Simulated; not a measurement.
# Eu2Os3B5, PBE: a self-consistent calculation at fixed positions

Program: an electronic-structure code (development build), plane waves with its own PAW datasets. The cell is strained, with displaced atoms. It was generated, and needn't be a real material.

## Input

Lengths are in Å, energies in eV and positions fractional. Keys for the starting density, mixing and convergence are left out.

```yaml
crystal:
  lattice:
    - [0.062082, 4.123555, 0.019336]
    - [0.638714, -2.026682, 5.426171]
    - [6.293674, -1.960672, 0.05607]
  atoms:
    - { symbol: Eu, position: [0.063985, 0.430596, 0.228272] }
    - { symbol: Eu, position: [0.378876, 0.564773, 0.762122] }
    - { symbol: Os, position: [0.852408, 0.844157, 0.408] }
    - { symbol: Os, position: [0.600682, 0.136528, 0.585988] }
    - { symbol: B, position: [0.511755, 0.074851, 0.874395] }
    - { symbol: B, position: [0.529531, 0.952479, 0.122843] }
    - { symbol: Os, position: [0.02008, 0.00087, 0.009375] }
    - { symbol: B, position: [0.74568, 0.493791, 0.506814] }
    - { symbol: B, position: [0.37585, 0.992139, 0.301941] }
    - { symbol: B, position: [0.054482, 0.016083, 0.694959] }
kpoints:
  mp_grid: { grid: [5, 4, 3], shift: [0.5, 0.5, 0.5] }
magnetization:
  spin_polarized: false
scf:
  occupations: { method: fermi_dirac, width: 0.1041 }
  lower_state_search: "off"
hamiltonian:
  pseudopotentials: { kind: paw }
  xc: pbe
basis:
  ecutwfc: 420
```

## Result

- Free energy: -52456.3998 eV per cell, -5245.6400 eV per atom (its zero depends on the PAW datasets)
- Energy extrapolated to zero smearing: -52455.5178 eV per cell
- Valence electrons: 97
- k-points at the start of the run: 30
- Spin: not polarised

Electrons near each atom are the smooth valence density's integral over a sphere (radii in Å: Eu 1.40, Os 1.40, B 1.15). The spheres may overlap, only waves up to 11 Å⁻¹ are summed, and the values aren't ionic charges.

| Atom | Electrons |
|---|---|
| Eu 1 | 14.78 |
| Eu 2 | 14.79 |
| Os 3 | 15.32 |
| Os 4 | 15.49 |
| B 5 | 3.47 |
| B 6 | 3.68 |
| Os 7 | 15.33 |
| B 8 | 3.37 |
| B 9 | 3.52 |
| B 10 | 3.21 |

Long-wave Fourier components of the smooth valence density, as its integral over the cell times exp(-iG·r), in electrons:

| h k l | d, Å | Re | Im |
|---|---|---|---|
| 0 0 1 | 6.267 | -7.34 | -1.06 |
| 0 1 0 | 5.428 | 10.9 | -0.04 |
| 0 1 1 | 4.402 | 2.29 | -1.85 |
| 0 1 -1 | 3.858 | -0.47 | -0.30 |
| 1 0 0 | 3.774 | 7.67 | 2.03 |
| 1 -1 -1 | 3.693 | 8.45 | 2.93 |
| 1 -1 0 | 3.654 | 5.03 | 11.1 |
| 1 0 -1 | 3.618 | 6.80 | 8.02 |
| 0 0 2 | 3.134 | -2.64 | -2.20 |
| 1 0 1 | 2.949 | 12.7 | -33.9 |
| 0 1 2 | 2.884 | 13.3 | -0.74 |
| 1 -1 -2 | 2.856 | 9.71 | -32.6 |
| 1 -1 1 | 2.801 | 5.45 | 6.47 |
| 1 1 0 | 2.738 | 2.18 | 15.4 |

This state isn't known to be the ground state.
